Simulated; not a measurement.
# La2SnMgO6, r2SCAN: a self-consistent calculation at fixed positions

Program: an electronic-structure code (development build), plane waves with its own PAW datasets. The cell is a slab in vacuum. It was generated, and needn't be a real material.

## Input

Lengths are in Å, energies in eV and positions fractional. Keys for the starting density, mixing and convergence are left out.

```yaml
crystal:
  lattice:
    - [5.945312, 0.0, 0.0]
    - [-2.831043, 4.817515, 0.0]
    - [0.0, 0.0, 20.5946791]
  atoms:
    - { symbol: La, position: [0.933747, 0.008541, 0.5333358] }
    - { symbol: Sn, position: [0.602615, 0.334071, 0.47549718] }
    - { symbol: Mg, position: [0.241886, 0.665731, 0.58727204] }
    - { symbol: O, position: [0.970764, 0.538974, 0.52057939] }
    - { symbol: O, position: [0.459052, 0.067392, 0.54806688] }
    - { symbol: O, position: [0.72859, 0.150167, 0.4258147] }
    - { symbol: O, position: [0.764222, 0.621413, 0.41272797] }
    - { symbol: O, position: [0.526043, 0.585157, 0.53316821] }
    - { symbol: O, position: [0.260135, 0.179371, 0.4450651] }
    - { symbol: La, position: [0.322328, 0.735975, 0.42194228] }
kpoints:
  mp_grid: { grid: [4, 4, 1], shift: [0.0, 0.5, 0.0] }
magnetization:
  spin_polarized: false
scf:
  occupations: { method: fermi_dirac }
  lower_state_search: "off"
hamiltonian:
  pseudopotentials: { kind: paw }
  xc: r2scan
efield:
  axis: 3
  dipole_correction: true
  amplitude: 0.064
basis:
  ecutwfc: 500
```

## Result

- Free energy: -23910.3343 eV per cell, -2391.0334 eV per atom (its zero depends on the PAW datasets)
- Energy extrapolated to zero smearing: -23910.2888 eV per cell
- Valence electrons: 82
- k-points at the start of the run: 8
- Spin: not polarised

Electrons near each atom are the smooth valence density's integral over a sphere (radii in Å: La 1.40, Sn 1.40, Mg 1.40, O 0.95). The spheres may overlap, only waves up to 11 Å⁻¹ are summed, and the values aren't ionic charges.

| Atom | Electrons |
|---|---|
| La 1 | 8.07 |
| Sn 2 | 13.66 |
| Mg 3 | 9.15 |
| O 4 | 5.70 |
| O 5 | 5.69 |
| O 6 | 5.75 |
| O 7 | 5.64 |
| O 8 | 5.69 |
| O 9 | 5.76 |
| La 10 | 8.02 |

Long-wave Fourier components of the smooth valence density, as its integral over the cell times exp(-iG·r), in electrons:

| h k l | d, Å | Re | Im |
|---|---|---|---|
| 0 0 1 | 20.595 | -75.6 | -3.92 |
| 0 0 2 | 10.297 | 58.4 | 6.37 |
| 0 0 3 | 6.865 | -35.6 | -6.38 |
| 0 0 4 | 5.149 | 13.1 | 4.00 |
| 1 0 0 | 5.126 | -11.2 | 1.05 |
| 1 -1 0 | 4.993 | -9.03 | -8.62 |
| 1 0 1 | 4.974 | 16.0 | 0.59 |
| 1 0 -1 | 4.974 | 4.92 | -4.00 |
| 1 -1 1 | 4.852 | 3.86 | 6.91 |
| 1 -1 -1 | 4.852 | 11.2 | 10.7 |
| 0 1 0 | 4.817 | -6.67 | 0.40 |
| 0 1 1 | 4.691 | 2.41 | 0.95 |
| 0 1 -1 | 4.691 | 9.76 | 1.10 |
| 1 0 2 | 4.589 | -17.7 | -0.64 |

This state isn't known to be the ground state.
